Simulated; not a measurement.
# Te4Ge4, r2SCAN +U: a self-consistent calculation at fixed positions

Program: an electronic-structure code (development build), plane waves with its own PAW datasets. The cell is a crystal's, with a point defect. It was generated, and needn't be a real material.

## Input

Lengths are in Å, energies in eV and positions fractional. Keys for the starting density, mixing and convergence are left out.

```yaml
crystal:
  lattice:
    - [-2.986464, 2.994545, 6.012055]
    - [3.010022, -3.012532, 6.032828]
    - [2.984422, 2.989718, 0.001393]
  atoms:
    - { symbol: Te, position: [0.238811, 0.256286, 0.009395] }
    - { symbol: Te, position: [0.244901, 0.746348, 0.506455] }
    - { symbol: Te, position: [0.749666, 0.25029, 0.484728] }
    - { symbol: Ge, position: [0.750901, 0.745959, 0.004211] }
    - { symbol: Ge, position: [0.000193, 0.011123, 0.993789] }
    - { symbol: Ge, position: [3.9e-05, 0.499552, 0.51051] }
    - { symbol: Te, position: [0.49577, 0.99522, 0.509209] }
    - { symbol: Ge, position: [0.495528, 0.511295, 0.993151] }
kpoints:
  mp_grid: { grid: [3, 3, 4], shift: [0.5, 0.0, 0.0] }
magnetization:
  spin_polarized: false
scf:
  occupations: { method: methfessel_paxton, width: 0.0349 }
  lower_state_search: "off"
hamiltonian:
  pseudopotentials: { kind: paw }
  xc: r2scan
  hubbard:
    projectors: all-electron-ortho-atomic
    sites: [{ species: Te, l: p, u_eff: 4.38 }]
basis:
  ecutwfc: 500
```

## Result

- Free energy: -45177.8462 eV per cell, -5647.2308 eV per atom (its zero depends on the PAW datasets)
- Energy extrapolated to zero smearing: -45177.8463 eV per cell
- Valence electrons: 120
- k-points at the start of the run: 19
- Spin: not polarised

Electrons near each atom are the smooth valence density's integral over a sphere (radii in Å: Te 1.40, Ge 1.40). The spheres may overlap, only waves up to 11 Å⁻¹ are summed, and the values aren't ionic charges.

| Atom | Electrons |
|---|---|
| Te 1 | 14.13 |
| Te 2 | 14.16 |
| Te 3 | 14.16 |
| Ge 4 | 12.55 |
| Ge 5 | 12.52 |
| Ge 6 | 12.54 |
| Te 7 | 14.05 |
| Ge 8 | 12.51 |

Eigenvalues of the Hubbard occupation matrices (for one spin):

- Te 1 5p: 0.67 0.69 0.71
- Te 2 5p: 0.66 0.74 0.74
- Te 3 5p: 0.67 0.74 0.74
- Te 7 5p: 0.55 0.70 0.70

Long-wave Fourier components of the smooth valence density, as its integral over the cell times exp(-iG·r), in electrons:

| h k l | d, Å | Re | Im |
|---|---|---|---|
| 0 1 0 | 6.954 | 0.16 | -1.01 |
| 1 0 0 | 6.922 | 0.09 | -2.10 |
| 1 1 0 | 6.022 | -0.02 | -2.11 |
| 1 -1 0 | 4.244 | -1.49 | 2.77 |
| 0 0 1 | 4.224 | -1.19 | 0.68 |
| 1 2 0 | 3.636 | -0.61 | -0.84 |
| 2 1 0 | 3.623 | 0.23 | 0.59 |
| 0 1 -1 | 3.612 | 1.16 | -0.48 |
| 1 0 1 | 3.609 | 1.89 | -0.21 |
| 0 1 1 | 3.609 | -2.55 | -0.67 |
| 1 0 -1 | 3.603 | -0.41 | -0.22 |
| 0 2 0 | 3.477 | -0.81 | -2.32 |
| 2 0 0 | 3.461 | -0.49 | -1.00 |
| 1 1 1 | 3.459 | -0.57 | -1.79 |

This state isn't known to be the ground state.
